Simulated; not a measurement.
# S2Na4, RPBE: a self-consistent calculation at fixed positions

Program: an electronic-structure code (development build), plane waves with its own PAW datasets. The cell is a slab in vacuum. It was generated, and needn't be a real material.

## Input

Lengths are in Å, energies in eV and positions fractional. Keys for the starting density, mixing and convergence are left out.

```yaml
crystal:
  lattice:
    - [4.512087, 0.0, 0.0]
    - [-2.408618, -3.901895, 0.0]
    - [0.0, 0.0, 14.002611]
  atoms:
    - { symbol: S, position: [0.728148, 0.3442, 0.264134] }
    - { symbol: S, position: [0.291006, 0.634133, 0.043043] }
    - { symbol: Na, position: [0.029112, 0.972991, 0.161384] }
    - { symbol: Na, position: [0.988043, 0.98748, 0.372114] }
    - { symbol: Na, position: [0.650321, 0.33004, 0.061171] }
    - { symbol: Na, position: [0.367202, 0.650148, 0.256861] }
kpoints:
  mp_grid: { grid: [5, 5, 1], shift: [0.0, 0.0, 0.0] }
magnetization:
  spin_polarized: false
scf:
  occupations: { method: fermi_dirac }
  lower_state_search: "off"
hamiltonian:
  pseudopotentials: { kind: paw }
  xc: rpbe
total_charge: -2
basis:
  ecutwfc: 420
```

## Result

- Free energy: -7767.7090 eV per cell, -1294.6182 eV per atom (its zero depends on the PAW datasets)
- Energy extrapolated to zero smearing: -7767.6798 eV per cell
- Valence electrons: 50
- k-points at the start of the run: 13
- Spin: not polarised

Electrons near each atom are the smooth valence density's integral over a sphere (radii in Å: S 1.32, Na 1.40). The spheres may overlap, only waves up to 11 Å⁻¹ are summed, and the values aren't ionic charges.

| Atom | Electrons |
|---|---|
| S 1 | 5.46 |
| S 2 | 5.40 |
| Na 3 | 8.38 |
| Na 4 | 8.32 |
| Na 5 | 8.51 |
| Na 6 | 8.56 |

Long-wave Fourier components of the smooth valence density, as its integral over the cell times exp(-iG·r), in electrons:

| h k l | d, Å | Re | Im |
|---|---|---|---|
| 0 0 1 | 14.003 | 11.4 | -33.2 |
| 0 0 2 | 7.001 | -6.76 | -6.05 |
| 0 0 3 | 4.668 | 6.32 | -4.33 |
| 1 -1 0 | 3.972 | 4.30 | -1.23 |
| 0 1 0 | 3.902 | 1.76 | 1.08 |
| 1 0 0 | 3.840 | 3.64 | -0.25 |
| 1 -1 1 | 3.821 | -5.21 | -9.22 |
| 1 -1 -1 | 3.821 | -6.84 | 0.51 |
| 0 1 1 | 3.759 | -3.92 | -5.71 |
| 0 1 -1 | 3.759 | -9.02 | -0.03 |
| 1 0 1 | 3.703 | -6.89 | -3.15 |
| 1 0 -1 | 3.703 | -4.56 | 4.72 |
| 0 0 4 | 3.501 | 0.71 | -7.39 |
| 1 -1 2 | 3.455 | -8.31 | -2.00 |

This state isn't known to be the ground state.
